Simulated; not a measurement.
# Mn2Se2, HSE06: a self-consistent calculation at fixed positions

Program: an electronic-structure code (development build), plane waves with its own PAW datasets. The cell is strained, with displaced atoms. It was generated, and needn't be a real material.

## Input

Lengths are in Å, energies in eV and positions fractional. Keys for the starting density, mixing and convergence are left out.

```yaml
crystal:
  lattice:
    - [-3.071477, 6.170129, 3.117845]
    - [2.968101, 0.091875, 2.830718]
    - [3.066832, 3.08617, -0.006856]
  atoms:
    - { symbol: Mn, position: [0.01268, 0.943493, 0.093058], spin: 4.5 }
    - { symbol: Mn, position: [0.519821, 0.471601, 0.974812], spin: -4.5 }
    - { symbol: Se, position: [0.130682, 0.39708, 0.295885] }
    - { symbol: Se, position: [0.602495, 0.800153, 0.26864] }
kpoints:
  mp_grid: { grid: [3, 5, 5], shift: [0, 0, 0] }
magnetization:
  spin_polarized: true
scf:
  occupations: { method: fermi_dirac }
hamiltonian:
  pseudopotentials: { kind: paw }
  xc: hse06
basis:
  ecutwfc: 420
```

## Result

- Free energy: -18740.4142 eV per cell, -4685.1035 eV per atom (its zero depends on the PAW datasets)
- Energy extrapolated to zero smearing: -18740.4142 eV per cell
- Valence electrons: 62
- k-points at the start of the run: 38
- Spin: collinear
- Total spin moment of the cell: about 0.0 μB

Electrons near each atom are the smooth valence density's integral over a sphere (radii in Å: Mn 1.40, Se 1.40). The spheres may overlap, only waves up to 11 Å⁻¹ are summed, and the values aren't ionic charges. The spin moments are the program's own, from other spheres that don't overlap.

| Atom | Electrons | Spin moment, μB |
|---|---|---|
| Mn 1 | 13.95 | 4.19 |
| Mn 2 | 13.94 | -4.39 |
| Se 3 | 15.24 | 0.01 |
| Se 4 | 15.21 | -0.02 |

Long-wave Fourier components of the smooth valence density, as its integral over the cell times exp(-iG·r), in electrons:

| h k l | d, Å | Re | Im |
|---|---|---|---|
| 1 0 0 | 7.121 | -1.70 | -1.36 |
| 1 0 1 | 3.656 | -4.92 | -3.97 |
| 0 1 1 | 3.632 | 7.17 | 0.05 |
| 2 0 0 | 3.561 | 24.5 | -28.3 |
| 0 0 1 | 3.487 | 15.4 | -27.8 |
| 1 1 1 | 3.475 | 21.1 | 20.2 |
| 0 1 0 | 3.437 | -6.35 | 6.04 |
| 1 -1 0 | 3.335 | 22.7 | 14.8 |
| 2 0 1 | 3.060 | -3.28 | -5.99 |
| 1 -1 -1 | 3.040 | -1.40 | -5.01 |
| 1 1 0 | 2.901 | 0.59 | -0.97 |
| 1 0 -1 | 2.783 | -0.79 | 7.51 |
| 2 1 1 | 2.781 | 7.65 | -11.9 |
| 2 -1 0 | 2.726 | -2.18 | 1.19 |

This state isn't known to be the ground state.
